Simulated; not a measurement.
# HSiGaCa, r2SCANh: a self-consistent calculation at fixed positions

Program: an electronic-structure code (development build), plane waves with its own PAW datasets. The cell is strained, with displaced atoms. It was generated, and needn't be a real material.

## Input

Lengths are in Å, energies in eV and positions fractional. Keys for the starting density, mixing and convergence are left out.

```yaml
crystal:
  lattice:
    - [4.11234, 0.025553, -0.016996]
    - [-2.03404, 3.531978, 0.008665]
    - [-0.019786, 0.000225, 4.757807]
  atoms:
    - { symbol: H, position: [0.679323, 0.348644, 0.933331] }
    - { symbol: Si, position: [0.348783, 0.663584, 0.442684] }
    - { symbol: Ga, position: [0.713836, 0.3831, 0.55531] }
    - { symbol: Ca, position: [0.985827, 0.993171, 0.992237] }
kpoints:
  mp_grid: { grid: [3, 3, 2], shift: [0, 0, 0] }
magnetization:
  spin_polarized: false
scf:
  occupations: { method: fermi_dirac }
hamiltonian:
  pseudopotentials: { kind: paw }
  xc: r2scanh
basis:
  ecutwfc: 500
```

## Result

The hybrid ran on the mesh above. Its free energy and density were then corrected to a 5×5×4 mesh, by adding the change that an r2SCAN run showed between the two meshes.

- Free energy: -6267.9251 eV per cell, -1566.9813 eV per atom (its zero depends on the PAW datasets)
- Valence electrons: 28
- k-points at the start of the run: 10
- Spin: not polarised

Electrons near each atom are the smooth valence density's integral over a sphere (radii in Å: H 0.66, Si 1.40, Ga 1.40, Ca 1.40). The spheres may overlap, only waves up to 11 Å⁻¹ are summed, and the values aren't ionic charges.

| Atom | Electrons |
|---|---|
| H 1 | 0.68 |
| Si 2 | 3.42 |
| Ga 3 | 12.29 |
| Ca 4 | 8.38 |

Long-wave Fourier components of the smooth valence density, as its integral over the cell times exp(-iG·r), in electrons:

| h k l | d, Å | Re | Im |
|---|---|---|---|
| 0 0 1 | 4.758 | -4.36 | 3.58 |
| 1 0 0 | 3.576 | 2.69 | 9.57 |
| 0 1 0 | 3.545 | -2.39 | -5.55 |
| 1 -1 0 | 3.538 | 0.39 | -7.47 |
| 1 0 -1 | 2.869 | 11.0 | -6.03 |
| 1 0 1 | 2.849 | 3.90 | -6.66 |
| 1 -1 -1 | 2.849 | 6.18 | 7.36 |
| 0 1 1 | 2.843 | 14.0 | 2.59 |
| 0 1 -1 | 2.842 | 8.99 | 6.51 |
| 1 -1 1 | 2.829 | 12.5 | 4.95 |
| 0 0 2 | 2.379 | 11.2 | -3.97 |
| 1 1 0 | 2.060 | 9.99 | -3.65 |
| 2 -1 0 | 2.056 | 10.9 | -1.48 |
| 1 -2 0 | 2.038 | 10.8 | 2.34 |

This state isn't known to be the ground state.
